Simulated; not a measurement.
# TbO2, PBE +U: a self-consistent calculation at fixed positions

Program: an electronic-structure code (development build), plane waves with its own PAW datasets. The cell is a known structure type with other elements put in, at an estimated volume. It was generated, and needn't be a real material.

## Input

Lengths are in Å, energies in eV and positions fractional. Keys for the starting density, mixing and convergence are left out.

```yaml
crystal:
  lattice:
    - [0.0, 2.60189288, 2.60189288]
    - [2.60189288, 0.0, 2.60189288]
    - [2.60189288, 2.60189288, 0.0]
  atoms:
    - { symbol: Tb, position: [0.0, 0.0, 0.0], spin: 6.0 }
    - { symbol: O, position: [0.25, 0.25, 0.25] }
    - { symbol: O, position: [0.75, 0.75, 0.75] }
kpoints:
  mp_grid: { grid: [6, 6, 6], shift: [0.0, 0.0, 0.0] }
magnetization:
  spin_polarized: true
scf:
  occupations: { method: fermi_dirac, width: 0.0328 }
hamiltonian:
  pseudopotentials: { kind: paw }
  xc: pbe
  hubbard:
    sites: [{ species: Tb, l: f, u_eff: 2.99 }]
    projectors: all-electron-ortho-atomic
basis:
  ecutwfc: 420
```

## Result

- Free energy: -11081.6086 eV per cell, -3693.8695 eV per atom (its zero depends on the PAW datasets)
- Energy extrapolated to zero smearing: -11081.6085 eV per cell
- Valence electrons: 31
- k-points at the start of the run: 16
- Spin: collinear
- Total spin moment of the cell: about 7.0 μB

Electrons near each atom are the smooth valence density's integral over a sphere (radii in Å: Tb 1.40, O 0.95). The spheres may overlap, only waves up to 11 Å⁻¹ are summed, and the values aren't ionic charges. The spin moments are the program's own, from other spheres that don't overlap.

| Atom | Electrons | Spin moment, μB |
|---|---|---|
| Tb 1 | 16.93 | 6.36 |
| O 2 | 5.74 | 0.26 |
| O 3 | 5.74 | 0.26 |

Eigenvalues of the Hubbard occupation matrices (spin up; spin down):

- Tb 1 4f: 0.99 0.99 0.99 0.99 0.99 0.99 0.99; 0.04 0.04 0.04 0.10 0.10 0.10 0.29

Long-wave Fourier components of the smooth valence density, as its integral over the cell times exp(-iG·r), in electrons:

| h k l | d, Å | Re | Im |
|---|---|---|---|
| 0 0 1 | 3.004 | 11.4 | 0.00 |
| 0 1 0 | 3.004 | 11.4 | 0.00 |
| 1 0 0 | 3.004 | 11.4 | 0.00 |
| 1 1 1 | 3.004 | 11.4 | 0.00 |
| 0 1 1 | 2.602 | 1.87 | 0.00 |
| 1 0 1 | 2.602 | 1.87 | 0.00 |
| 1 1 0 | 2.602 | 1.87 | 0.00 |
| 0 1 -1 | 1.840 | 12.0 | 0.00 |
| 1 0 -1 | 1.840 | 12.0 | 0.00 |
| 1 1 2 | 1.840 | 12.0 | 0.00 |
| 1 2 1 | 1.840 | 12.0 | 0.00 |
| 1 -1 0 | 1.840 | 12.0 | 0.00 |
| 2 1 1 | 1.840 | 12.0 | 0.00 |
| 0 1 2 | 1.569 | 4.92 | 0.00 |

This state isn't known to be the ground state. An open f shell has many self-consistent states, and a run often ends in a higher one.
